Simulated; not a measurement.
# N8Be4Si4, r2SCAN: a self-consistent calculation at fixed positions

Program: an electronic-structure code (development build), plane waves with its own PAW datasets. The cell is strained, with displaced atoms. It was generated, and needn't be a real material.

## Input

Lengths are in Å, energies in eV and positions fractional. Keys for the starting density, mixing and convergence are left out.

```yaml
crystal:
  lattice:
    - [4.846129, -0.120573, 0.024291]
    - [-0.139227, 6.021764, -0.07816]
    - [0.022812, -0.063567, 4.768208]
  atoms:
    - { symbol: "N", position: [0.103781, 0.137837, 0.385481] }
    - { symbol: "N", position: [0.871175, 0.880714, 0.88945] }
    - { symbol: "N", position: [0.472518, 0.589282, 0.888289] }
    - { symbol: "N", position: [0.581764, 0.36788, 0.43542] }
    - { symbol: Be, position: [0.087375, 0.629898, 0.009004] }
    - { symbol: Be, position: [0.893082, 0.40188, 0.476456] }
    - { symbol: Be, position: [0.43862, 0.115518, 0.509468] }
    - { symbol: Be, position: [0.596378, 0.846647, 0.988884] }
    - { symbol: "N", position: [0.108867, 0.627388, 0.387927] }
    - { symbol: "N", position: [0.936849, 0.392982, 0.835717] }
    - { symbol: "N", position: [0.434849, 0.150013, 0.864917] }
    - { symbol: "N", position: [0.587558, 0.84165, 0.382852] }
    - { symbol: Si, position: [0.044635, 0.158689, 0.946456] }
    - { symbol: Si, position: [0.939736, 0.874084, 0.506873] }
    - { symbol: Si, position: [0.416114, 0.639663, 0.494133] }
    - { symbol: Si, position: [0.596364, 0.380096, 0.011692] }
kpoints:
  mp_grid: { grid: [4, 3, 4], shift: [0.0, 0.0, 0.0] }
magnetization:
  spin_polarized: false
scf:
  occupations: { method: fermi_dirac }
  lower_state_search: "off"
hamiltonian:
  pseudopotentials: { kind: paw }
  xc: r2scan
basis:
  ecutwfc: 500
```

## Result

- Free energy: -6021.4174 eV per cell, -376.3386 eV per atom (its zero depends on the PAW datasets)
- Energy extrapolated to zero smearing: -6021.4174 eV per cell
- Valence electrons: 64
- k-points at the start of the run: 26
- Spin: not polarised

Electrons near each atom are the smooth valence density's integral over a sphere (radii in Å: N 1.02, Be 1.31, Si 1.40). The spheres may overlap, only waves up to 11 Å⁻¹ are summed, and the values aren't ionic charges.

| Atom | Electrons |
|---|---|
| N 1 | 5.01 |
| N 2 | 5.28 |
| N 3 | 5.37 |
| N 4 | 5.21 |
| Be 5 | 2.60 |
| Be 6 | 3.84 |
| Be 7 | 3.41 |
| Be 8 | 3.94 |
| N 9 | 5.42 |
| N 10 | 5.35 |
| N 11 | 5.20 |
| N 12 | 5.39 |
| Si 13 | 4.79 |
| Si 14 | 4.89 |
| Si 15 | 6.23 |
| Si 16 | 5.77 |

Long-wave Fourier components of the smooth valence density, as the integral over the cell of the density times exp(-iG·r), in electrons:

| h k l | d, Å | Re | Im |
|---|---|---|---|
| 0 1 0 | 6.015 | -2.87 | -0.56 |
| 1 0 0 | 4.842 | -1.87 | 2.13 |
| 0 0 1 | 4.767 | -2.22 | 2.81 |
| 1 -1 0 | 3.863 | 4.46 | 0.87 |
| 0 1 -1 | 3.784 | -2.62 | -0.72 |
| 0 1 1 | 3.690 | 2.98 | -2.58 |
| 1 1 0 | 3.687 | 0.44 | 0.10 |
| 1 0 1 | 3.412 | -2.75 | 1.79 |
| 1 0 -1 | 3.382 | 2.04 | 2.56 |
| 1 -1 1 | 3.037 | 3.16 | 1.11 |
| 0 2 0 | 3.007 | -1.44 | 0.28 |
| 1 -1 -1 | 2.967 | 1.03 | -0.14 |
| 1 1 -1 | 2.929 | -0.43 | 1.64 |
| 1 1 1 | 2.903 | -1.54 | -0.03 |

This state isn't known to be the ground state.
